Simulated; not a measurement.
# Os4Ge2Ca4, a composed functional: a self-consistent calculation at fixed positions

Program: an electronic-structure code (development build), plane waves with its own PAW datasets. The cell is a known structure type with other elements put in, at an estimated volume. It was generated, and needn't be a real material.

## Input

Lengths are in Å, energies in eV and positions fractional. Keys for the starting density, mixing and convergence are left out.

```yaml
crystal:
  lattice:
    - [-5.023376, 0.0, 2.790192]
    - [0.0, 0.0, 5.580384]
    - [0.0, 7.686359, 2.790192]
  atoms:
    - { symbol: Os, position: [0.82116, 0.56043, 0.25272] }
    - { symbol: Os, position: [0.17884, 0.63431, 0.74728] }
    - { symbol: Os, position: [0.67884, 0.63159, 0.75272] }
    - { symbol: Os, position: [0.32116, 0.06315, 0.24728] }
    - { symbol: Ge, position: [0.0, 0.3574, 0.0] }
    - { symbol: Ge, position: [0.5, 0.6074, 0.5] }
    - { symbol: Ca, position: [0.83136, 0.97979, 0.40606] }
    - { symbol: Ca, position: [0.16864, 0.21721, 0.59394] }
    - { symbol: Ca, position: [0.66864, 0.06115, 0.90606] }
    - { symbol: Ca, position: [0.33136, 0.63585, 0.09394] }
kpoints:
  mp_grid: { grid: [2, 2, 1], shift: [0, 0, 0] }
magnetization:
  spin_polarized: false
scf:
  occupations: { method: methfessel_paxton, width: 0.0104 }
hamiltonian:
  pseudopotentials: { kind: paw }
  xc:
    exchange: pbe
    correlation: pbe
    exx: { coeff: 0.458, omega: 0.259 }
basis:
  ecutwfc: 420
```

## Result

The hybrid ran on the mesh above. Its free energy and density were then corrected to a 4×4×3 mesh, by adding the change that a PBE run showed between the two meshes.

- Free energy: -61412.8489 eV per cell, -6141.2849 eV per atom (its zero depends on the PAW datasets)
- Valence electrons: 132
- k-points at the start of the run: 3
- Spin: not polarised

Electrons near each atom are the smooth valence density's integral over a sphere (radii in Å: Os 1.40, Ge 1.40, Ca 1.40). The spheres may overlap, only waves up to 11 Å⁻¹ are summed, and the values aren't ionic charges.

| Atom | Electrons |
|---|---|
| Os 1 | 14.82 |
| Os 2 | 14.83 |
| Os 3 | 14.82 |
| Os 4 | 14.83 |
| Ge 5 | 13.25 |
| Ge 6 | 13.25 |
| Ca 7 | 8.47 |
| Ca 8 | 8.46 |
| Ca 9 | 8.47 |
| Ca 10 | 8.46 |

Long-wave Fourier components of the smooth valence density, as its integral over the cell times exp(-iG·r), in electrons:

| h k l | d, Å | Re | Im |
|---|---|---|---|
| 0 1 0 | 4.650 | -22.5 | 13.2 |
| 0 1 1 | 4.650 | -13.2 | -22.5 |
| 1 1 0 | 4.650 | -13.2 | -22.5 |
| 1 1 1 | 4.650 | -22.5 | 13.2 |
| 1 0 1 | 4.205 | 10.6 | -0.01 |
| 1 0 -1 | 4.205 | 10.6 | 0.01 |
| 0 0 2 | 3.843 | -13.1 | -0.02 |
| 0 1 2 | 3.533 | 2.85 | -5.01 |
| 0 1 -1 | 3.533 | 5.03 | 2.86 |
| 1 1 2 | 3.533 | 5.01 | 2.85 |
| 1 1 -1 | 3.533 | 2.86 | -5.03 |
| 1 0 2 | 3.052 | -19.5 | 0.05 |
| 1 0 -2 | 3.052 | 19.5 | 0.05 |
| 1 -1 0 | 2.823 | 2.73 | 10.2 |

This state isn't known to be the ground state.
